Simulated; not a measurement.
# TiMg15O16, PBE +U: a self-consistent calculation at fixed positions

Program: an electronic-structure code (development build), plane waves with its own PAW datasets. The cell is a crystal's, with a point defect. It was generated, and needn't be a real material.

## Input

Lengths are in Å, energies in eV and positions fractional. Keys for the starting density, mixing and convergence are left out.

```yaml
crystal:
  lattice:
    - [-4.24002942, 4.24002942, 4.24002942]
    - [4.24002942, -4.24002942, 4.24002942]
    - [4.24002942, 4.24002942, -4.24002942]
  atoms:
    - { symbol: Ti, position: [0.0, 0.0, 0.0], spin: 2.0 }
    - { symbol: Mg, position: [0.0, 0.25, 0.75] }
    - { symbol: Mg, position: [0.0, 0.5, 0.5] }
    - { symbol: Mg, position: [0.0, 0.75, 0.25] }
    - { symbol: Mg, position: [0.25, 0.0, 0.75] }
    - { symbol: Mg, position: [0.25, 0.25, 0.5] }
    - { symbol: Mg, position: [0.25, 0.5, 0.25] }
    - { symbol: Mg, position: [0.25, 0.75, 0.0] }
    - { symbol: Mg, position: [0.5, 0.0, 0.5] }
    - { symbol: Mg, position: [0.5, 0.25, 0.25] }
    - { symbol: Mg, position: [0.5, 0.5, 0.0] }
    - { symbol: Mg, position: [0.5, 0.75, 0.75] }
    - { symbol: Mg, position: [0.75, 0.0, 0.25] }
    - { symbol: Mg, position: [0.75, 0.25, 0.0] }
    - { symbol: Mg, position: [0.75, 0.5, 0.75] }
    - { symbol: Mg, position: [0.75, 0.75, 0.5] }
    - { symbol: O, position: [0.5, 0.5, 0.5] }
    - { symbol: O, position: [0.5, 0.75, 0.25] }
    - { symbol: O, position: [0.5, 0.0, 0.0] }
    - { symbol: O, position: [0.5, 0.25, 0.75] }
    - { symbol: O, position: [0.75, 0.5, 0.25] }
    - { symbol: O, position: [0.741918508, 0.741918508, 0.0] }
    - { symbol: O, position: [0.741918508, 0.0, 0.741918508] }
    - { symbol: O, position: [0.75, 0.25, 0.5] }
    - { symbol: O, position: [0.0, 0.5, 0.0] }
    - { symbol: O, position: [0.0, 0.741918508, 0.741918508] }
    - { symbol: O, position: [0.0, 0.0, 0.5] }
    - { symbol: O, position: [0.0, 0.258081492, 0.258081492] }
    - { symbol: O, position: [0.25, 0.5, 0.75] }
    - { symbol: O, position: [0.25, 0.75, 0.5] }
    - { symbol: O, position: [0.258081492, 0.0, 0.258081492] }
    - { symbol: O, position: [0.258081492, 0.258081492, 0.0] }
kpoints:
  mp_grid: { grid: [3, 3, 3], shift: [0.0, 0.0, 0.0] }
magnetization:
  spin_polarized: true
scf:
  occupations: { method: fermi_dirac, width: 0.0159 }
hamiltonian:
  pseudopotentials: { kind: paw }
  xc: pbe
  hubbard:
    projectors: all-electron-ortho-atomic
    sites: [{ species: Ti, l: d, u_eff: 2.59 }]
basis:
  ecutwfc: 420
```

## Result

- Free energy: -40478.7646 eV per cell, -1264.9614 eV per atom (its zero depends on the PAW datasets)
- Energy extrapolated to zero smearing: -40478.7646 eV per cell
- Valence electrons: 258
- k-points at the start of the run: 14 (the crystal's symmetry wasn't imposed)
- Spin: collinear

Electrons near each atom are the smooth valence density's integral over a sphere (radii in Å: Ti 1.40, Mg 1.40, O 0.95). The spheres may overlap, only waves up to 11 Å⁻¹ are summed, and the values aren't ionic charges. The spin moments are the program's own, from other spheres that don't overlap.

| Atom | Electrons | Spin moment, μB |
|---|---|---|
| Ti 1 | 11.22 | 1.34 |
| Mg 2 | 9.65 | 0.00 |
| Mg 3 | 9.75 | 0.00 |
| Mg 4 | 9.65 | 0.00 |
| Mg 5 | 9.65 | 0.00 |
| Mg 6 | 9.65 | 0.00 |
| Mg 7 | 9.65 | 0.00 |
| Mg 8 | 9.65 | 0.00 |
| Mg 9 | 9.75 | 0.00 |
| Mg 10 | 9.65 | 0.00 |
| Mg 11 | 9.75 | 0.00 |
| Mg 12 | 9.65 | 0.00 |
| Mg 13 | 9.65 | 0.00 |
| Mg 14 | 9.65 | 0.00 |
| Mg 15 | 9.65 | 0.00 |
| Mg 16 | 9.65 | 0.00 |
| O 17 | 5.78 | 0.00 |
| O 18 | 5.78 | 0.00 |
| O 19 | 5.78 | 0.00 |
| O 20 | 5.78 | 0.00 |
| O 21 | 5.78 | 0.00 |
| O 22 | 5.79 | 0.01 |
| O 23 | 5.79 | 0.01 |
| O 24 | 5.78 | 0.00 |
| O 25 | 5.78 | 0.00 |
| O 26 | 5.79 | 0.01 |
| O 27 | 5.78 | 0.00 |
| O 28 | 5.79 | 0.01 |
| O 29 | 5.78 | 0.00 |
| O 30 | 5.78 | 0.00 |
| O 31 | 5.79 | 0.01 |
| O 32 | 5.79 | 0.01 |

Eigenvalues of the Hubbard occupation matrices (spin up; spin down):

- Ti 1 3d: 0.07 0.15 0.15 0.98 0.98; 0.06 0.06 0.07 0.14 0.14

Long-wave Fourier components of the smooth valence density, as its integral over the cell times exp(-iG·r), in electrons:

| h k l | d, Å | Re | Im |
|---|---|---|---|
| 0 0 1 | 5.996 | 0.23 | 0.00 |
| 0 1 0 | 5.996 | 0.26 | 0.00 |
| 0 1 -1 | 5.996 | 0.26 | 0.00 |
| 1 0 0 | 5.996 | 0.23 | 0.00 |
| 1 0 -1 | 5.996 | 0.23 | 0.00 |
| 1 -1 0 | 5.996 | 0.26 | 0.00 |
| 1 1 -1 | 4.240 | 1.08 | 0.00 |
| 1 -1 1 | 4.240 | 1.08 | 0.00 |
| 1 -1 -1 | 4.240 | 1.08 | 0.00 |
| 0 1 1 | 3.462 | -0.32 | 0.00 |
| 0 1 -2 | 3.462 | -0.32 | 0.00 |
| 1 0 1 | 3.462 | -0.37 | 0.00 |
| 1 0 -2 | 3.462 | -0.37 | 0.00 |
| 1 -2 0 | 3.462 | -0.27 | 0.00 |

This state isn't known to be the ground state.
